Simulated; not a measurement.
# Fe4B4Tm, PBE: a self-consistent calculation at fixed positions

Program: an electronic-structure code (development build), plane waves with its own PAW datasets. The cell is a crystal's, with a point defect. It was generated, and needn't be a real material.

## Input

Lengths are in Å, energies in eV and positions fractional. Keys for the starting density, mixing and convergence are left out.

```yaml
crystal:
  lattice:
    - [-1.77965, 1.62527, 4.712521]
    - [3.53495, 0.028566, -0.019864]
    - [0.057131, 6.964212, -0.152413]
  atoms:
    - { symbol: Fe, position: [0.499687, 0.280967, 0.61037] }
    - { symbol: Fe, position: [0.51948, 0.328039, 0.127994] }
    - { symbol: Fe, position: [0.476167, 0.703203, 0.861711] }
    - { symbol: Fe, position: [0.519427, 0.746586, 0.376293] }
    - { symbol: B, position: [0.735524, 0.320331, 0.303669] }
    - { symbol: B, position: [0.768951, 0.424752, 0.79165] }
    - { symbol: B, position: [0.246698, 0.59453, 0.183837] }
    - { symbol: B, position: [0.290208, 0.66276, 0.68123] }
    - { symbol: Tm, position: [0.017629, 0.979557, 0.50196] }
kpoints:
  mp_grid: { grid: [4, 5, 3], shift: [0.0, 0.5, 0.0] }
magnetization:
  spin_polarized: false
scf:
  occupations: { method: fermi_dirac }
  lower_state_search: "off"
hamiltonian:
  pseudopotentials: { kind: paw }
  xc: pbe
basis:
  ecutwfc: 420
```

## Result

- Free energy: -31453.5611 eV per cell, -3494.8401 eV per atom (its zero depends on the PAW datasets)
- Energy extrapolated to zero smearing: -31453.2255 eV per cell
- Valence electrons: 99
- k-points at the start of the run: 31
- Spin: not polarised

Electrons near each atom are the smooth valence density's integral over a sphere (radii in Å: Fe 1.40, B 1.15, Tm 1.40). The spheres may overlap, only waves up to 11 Å⁻¹ are summed, and the values aren't ionic charges.

| Atom | Electrons |
|---|---|
| Fe 1 | 16.57 |
| Fe 2 | 16.23 |
| Fe 3 | 16.31 |
| Fe 4 | 16.51 |
| B 5 | 3.03 |
| B 6 | 2.66 |
| B 7 | 2.72 |
| B 8 | 3.23 |
| Tm 9 | 21.02 |

Long-wave Fourier components of the smooth valence density, as its integral over the cell times exp(-iG·r), in electrons:

| h k l | d, Å | Re | Im |
|---|---|---|---|
| 0 0 1 | 6.625 | -23.2 | 0.03 |
| 1 0 0 | 4.737 | -36.2 | -0.81 |
| 1 0 1 | 4.580 | -12.5 | 0.99 |
| 1 0 -1 | 3.390 | -17.9 | 0.21 |
| 1 -1 0 | 3.323 | 22.3 | -2.83 |
| 0 0 2 | 3.313 | 11.9 | -0.98 |
| 0 1 0 | 3.300 | 0.59 | 3.36 |
| 1 0 2 | 3.221 | 14.4 | -2.09 |
| 0 1 1 | 3.113 | -21.8 | -1.42 |
| 1 -1 1 | 3.084 | -14.7 | 3.24 |
| 1 -1 -1 | 2.868 | -12.8 | 5.07 |
| 0 1 -1 | 2.817 | -17.7 | -1.40 |
| 0 1 2 | 2.499 | -20.4 | 2.59 |
| 2 0 1 | 2.487 | -21.7 | 5.06 |

This state isn't known to be the ground state.
